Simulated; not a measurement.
# Sb2Cd2Sr, a composed functional: a self-consistent calculation at fixed positions

Program: an electronic-structure code (development build), plane waves with its own PAW datasets. The cell is a crystal's, with a point defect. It was generated, and needn't be a real material.

## Input

Lengths are in Å, energies in eV and positions fractional. Keys for the starting density, mixing and convergence are left out.

```yaml
crystal:
  lattice:
    - [2.420077, 4.138155, -0.018069]
    - [-2.417346, 4.136579, -0.017402]
    - [-0.001108, -0.034017, 7.850539]
  atoms:
    - { symbol: Sb, position: [0.033142, 0.974729, 0.004343] }
    - { symbol: Cd, position: [0.296325, 0.329283, 0.64421] }
    - { symbol: Cd, position: [0.665526, 0.654193, 0.346745] }
    - { symbol: Sr, position: [0.289266, 0.329931, 0.242133] }
    - { symbol: Sb, position: [0.672983, 0.686943, 0.736279] }
kpoints:
  mp_grid: { grid: [4, 4, 3], shift: [0.5, 0.0, 0.0] }
magnetization:
  spin_polarized: false
scf:
  occupations: { method: fermi_dirac, width: 0.0202 }
  lower_state_search: "off"
hamiltonian:
  pseudopotentials: { kind: paw }
  xc: { exchange: r2scan, correlation: pbesol }
basis:
  ecutwfc: 500
```

## Result

- Free energy: -33131.2890 eV per cell, -6626.2578 eV per atom (its zero depends on the PAW datasets)
- Energy extrapolated to zero smearing: -33131.2884 eV per cell
- Valence electrons: 80
- k-points at the start of the run: 24
- Spin: not polarised

Electrons near each atom are the smooth valence density's integral over a sphere (radii in Å: Sb 1.40, Cd 1.40, Sr 1.40). The spheres may overlap, only waves up to 11 Å⁻¹ are summed, and the values aren't ionic charges.

| Atom | Electrons |
|---|---|
| Sb 1 | 13.03 |
| Cd 2 | 18.75 |
| Cd 3 | 18.80 |
| Sr 4 | 8.15 |
| Sb 5 | 13.02 |

Long-wave Fourier components of the smooth valence density, as its integral over the cell times exp(-iG·r), in electrons:

| h k l | d, Å | Re | Im |
|---|---|---|---|
| 0 0 1 | 7.850 | -9.18 | 4.00 |
| 1 0 0 | 4.177 | -8.43 | -0.06 |
| 0 1 0 | 4.175 | -13.0 | 5.67 |
| 1 1 0 | 4.137 | -18.4 | -7.95 |
| 0 0 2 | 3.925 | -14.9 | -3.78 |
| 1 0 -1 | 3.695 | 10.1 | -0.91 |
| 0 1 -1 | 3.692 | 13.4 | 1.81 |
| 1 0 1 | 3.681 | 25.0 | -2.52 |
| 0 1 1 | 3.680 | 26.1 | 1.49 |
| 1 1 -1 | 3.673 | 28.9 | 7.32 |
| 1 1 1 | 3.647 | 12.9 | -4.30 |
| 1 0 -2 | 2.867 | 38.4 | -3.69 |
| 0 1 -2 | 2.866 | 37.8 | -3.00 |
| 1 1 -2 | 2.860 | 1.90 | 0.48 |

This state isn't known to be the ground state.
